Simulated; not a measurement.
# Ti4O6, PBEsol: a self-consistent calculation at fixed positions

Program: an electronic-structure code (development build), plane waves with its own PAW datasets. The cell is strained, with displaced atoms. It was generated, and needn't be a real material.

## Input

Lengths are in Å, energies in eV and positions fractional. Keys for the starting density, mixing and convergence are left out.

```yaml
crystal:
  lattice:
    - [5.48010147, -0.01792409, 0.02799703]
    - [2.98329965, 4.62567531, -0.0098319]
    - [3.01491784, 1.60595949, 4.3604697]
  atoms:
    - { symbol: Ti, position: [0.11239289, 0.09614241, 0.07342982] }
    - { symbol: Ti, position: [0.37337598, 0.39795218, 0.41773444] }
    - { symbol: Ti, position: [0.89367945, 0.88574489, 0.91789174] }
    - { symbol: Ti, position: [0.6022385, 0.60111429, 0.60017144] }
    - { symbol: O, position: [0.72022165, 0.78390268, 0.24920114] }
    - { symbol: O, position: [0.23061961, 0.72434427, 0.79707572] }
    - { symbol: O, position: [0.75911541, 0.23933998, 0.72027793] }
    - { symbol: O, position: [0.2727593, 0.22756151, 0.76678167] }
    - { symbol: O, position: [0.76009461, 0.31796404, 0.19616359] }
    - { symbol: O, position: [0.20322625, 0.76965219, 0.28421973] }
kpoints:
  mp_grid: { grid: [4, 4, 4], shift: [0.5, 0.5, 0.0] }
magnetization:
  spin_polarized: false
scf:
  occupations: { method: fermi_dirac }
  lower_state_search: "off"
hamiltonian:
  pseudopotentials: { kind: paw }
  xc: pbesol
basis:
  ecutwfc: 420
```

## Result

- Free energy: -13247.4519 eV per cell, -1324.7452 eV per atom (its zero depends on the PAW datasets)
- Energy extrapolated to zero smearing: -13247.4085 eV per cell
- Valence electrons: 84
- k-points at the start of the run: 32
- Spin: not polarised

Electrons near each atom are the smooth valence density's integral over a sphere (radii in Å: Ti 1.40, O 0.95). The spheres may overlap, only waves up to 11 Å⁻¹ are summed, and the values aren't ionic charges.

| Atom | Electrons |
|---|---|
| Ti 1 | 16.24 |
| Ti 2 | 14.17 |
| Ti 3 | 15.91 |
| Ti 4 | 14.59 |
| O 5 | 6.44 |
| O 6 | 6.33 |
| O 7 | 6.15 |
| O 8 | 6.71 |
| O 9 | 6.01 |
| O 10 | 6.26 |

Long-wave Fourier components of the smooth valence density, as its integral over the cell times exp(-iG·r), in electrons:

| h k l | d, Å | Re | Im |
|---|---|---|---|
| 1 1 1 | 4.589 | -0.90 | -0.18 |
| 0 0 1 | 4.354 | 2.66 | 1.31 |
| 0 1 0 | 4.353 | -0.39 | 1.05 |
| 1 0 0 | 4.301 | 1.59 | -1.05 |
| 1 0 1 | 3.833 | 21.1 | -0.68 |
| 0 1 1 | 3.799 | 22.7 | 0.07 |
| 1 1 0 | 3.787 | 16.9 | 0.49 |
| 1 1 2 | 2.765 | -28.2 | -1.50 |
| 1 2 1 | 2.748 | -30.0 | 1.33 |
| 2 1 1 | 2.733 | -31.1 | -3.45 |
| 0 1 -1 | 2.656 | 16.9 | 0.12 |
| 1 -1 0 | 2.636 | 18.5 | -2.01 |
| 1 0 -1 | 2.621 | 17.9 | 1.50 |
| 2 1 2 | 2.368 | 0.27 | 0.00 |

This state isn't known to be the ground state.
